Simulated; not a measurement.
# PuCs2Cl6, a composed functional: a self-consistent calculation at fixed positions

Program: an electronic-structure code (development build), plane waves with its own PAW datasets. The cell is a known structure type with other elements put in, at an estimated volume. It was generated, and needn't be a real material.

## Input

Lengths are in Å, energies in eV and positions fractional. Keys for the starting density, mixing and convergence are left out.

```yaml
crystal:
  lattice:
    - [3.75559088, 6.50486953, 0.0]
    - [-3.75559088, 6.50486953, 0.0]
    - [0.0, 0.0, 6.06003653]
  atoms:
    - { symbol: Pu, position: [0.0, 0.0, 0.0] }
    - { symbol: Cs, position: [0.3333, 0.3334, 0.7298] }
    - { symbol: Cs, position: [0.6667, 0.6666, 0.2702] }
    - { symbol: Cl, position: [0.1677, 0.6646, 0.2406] }
    - { symbol: Cl, position: [0.1677, 0.1677, 0.2406] }
    - { symbol: Cl, position: [0.6646, 0.1677, 0.2406] }
    - { symbol: Cl, position: [0.8323, 0.3354, 0.7594] }
    - { symbol: Cl, position: [0.3354, 0.8323, 0.7594] }
    - { symbol: Cl, position: [0.8323, 0.8323, 0.7594] }
kpoints:
  mp_grid: { grid: [3, 3, 3], shift: [0.0, 0.0, 0.0] }
magnetization:
  spin_polarized: false
scf:
  occupations: { method: fermi_dirac }
  lower_state_search: "off"
hamiltonian:
  pseudopotentials: { kind: paw }
  xc: { exchange: { slater: 0.42, rpw86: 0.58 }, correlation: lyp }
basis:
  ecutwfc: 420
```

## Result

- Free energy: -32521.8279 eV per cell, -3613.5364 eV per atom (its zero depends on the PAW datasets)
- Energy extrapolated to zero smearing: -32521.5048 eV per cell
- Valence electrons: 76
- k-points at the start of the run: 10
- Spin: not polarised

Electrons near each atom are the smooth valence density's integral over a sphere (radii in Å: Pu 1.40, Cs 1.40, Cl 1.28). The spheres may overlap, only waves up to 11 Å⁻¹ are summed, and the values aren't ionic charges.

| Atom | Electrons |
|---|---|
| Pu 1 | 13.16 |
| Cs 2 | 6.63 |
| Cs 3 | 6.63 |
| Cl 4 | 6.18 |
| Cl 5 | 6.18 |
| Cl 6 | 6.18 |
| Cl 7 | 6.18 |
| Cl 8 | 6.18 |
| Cl 9 | 6.18 |

Long-wave Fourier components of the smooth valence density, as the integral over the cell of the density times exp(-iG·r), in electrons:

| h k l | d, Å | Re | Im |
|---|---|---|---|
| 0 1 0 | 6.505 | 12.1 | 0.00 |
| 1 1 0 | 6.505 | 12.1 | 0.00 |
| 1 0 0 | 6.505 | 12.1 | 0.00 |
| 0 0 1 | 6.060 | 13.1 | 0.00 |
| 0 1 1 | 4.434 | 11.4 | 0.00 |
| 0 1 -1 | 4.434 | 11.7 | 0.00 |
| 1 0 1 | 4.434 | 11.4 | 0.00 |
| 1 0 -1 | 4.434 | 11.7 | 0.00 |
| 1 1 1 | 4.434 | 11.7 | 0.00 |
| 1 1 -1 | 4.434 | 11.4 | 0.00 |
| 1 2 0 | 3.756 | 8.81 | 0.00 |
| 1 -1 0 | 3.756 | 8.81 | 0.00 |
| 2 1 0 | 3.756 | 8.81 | 0.00 |
| 0 2 0 | 3.252 | -7.11 | 0.00 |

This state isn't known to be the ground state.
